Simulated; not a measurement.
# O3H2, a composed functional: a self-consistent calculation at fixed positions

Program: an electronic-structure code (development build), plane waves with its own PAW datasets. The system is an isolated atom, molecule or cluster in a periodic box.

## Input

Lengths are in Å, energies in eV and positions fractional. Keys for the starting density, mixing and convergence are left out.

```yaml
crystal:
  lattice:
    - [10.83944, 0.0, 0.0]
    - [0.0, 10.83944, 0.0]
    - [0.0, 0.0, 10.83944]
  atoms:
    - { symbol: O, position: [0.5, 0.5, 0.5] }
    - { symbol: O, position: [0.5, 0.5, 0.612883176] }
    - { symbol: H, position: [0.5, 0.581185008, 0.650708009] }
    - { symbol: O, position: [0.5, 0.5, 0.387116824] }
    - { symbol: H, position: [0.5, 0.581185008, 0.349291991] }
kpoints:
  mp_grid: { grid: [1, 1, 1], shift: [0, 0, 0] }
magnetization:
  spin_polarized: false
scf:
  occupations: { method: fermi_dirac }
hamiltonian:
  pseudopotentials: { kind: paw }
  xc:
    exchange: hjs_pbesol
    correlation: pbesol
    exx: { coeff: 0.296, omega: 0.154 }
basis:
  ecutwfc: 420
```

## Result

- Free energy: -1707.1996 eV per cell, -341.4399 eV per atom (its zero depends on the PAW datasets)
- Valence electrons: 20
- k-points at the start of the run: 1
- Spin: not polarised

Electrons near each atom are the smooth valence density's integral over a sphere (radii in Å: O 0.95, H 0.66). The spheres may overlap, only waves up to 11 Å⁻¹ are summed, and the values aren't ionic charges.

| Atom | Electrons |
|---|---|
| O 1 | 6.71 |
| O 2 | 6.25 |
| H 3 | 1.05 |
| O 4 | 6.25 |
| H 5 | 1.05 |

Long-wave Fourier components of the smooth valence density, as its integral over the cell times exp(-iG·r), in electrons:

| h k l | d, Å | Re | Im |
|---|---|---|---|
| 0 0 1 | 10.839 | -15.9 | 0.00 |
| 0 1 0 | 10.839 | -19.3 | 0.61 |
| 1 0 0 | 10.839 | -19.4 | 0.00 |
| 0 1 1 | 7.665 | 15.3 | -0.35 |
| 0 1 -1 | 7.665 | 15.3 | -0.35 |
| 1 0 1 | 7.665 | 15.4 | 0.00 |
| 1 0 -1 | 7.665 | 15.4 | 0.00 |
| 1 1 0 | 7.665 | 18.7 | -0.59 |
| 1 -1 0 | 7.665 | 18.7 | 0.59 |
| 1 1 1 | 6.258 | -14.9 | 0.34 |
| 1 1 -1 | 6.258 | -14.9 | 0.34 |
| 1 -1 1 | 6.258 | -14.9 | -0.34 |
| 1 -1 -1 | 6.258 | -14.9 | -0.34 |
| 0 0 2 | 5.420 | 6.57 | 0.00 |

This state isn't known to be the ground state.
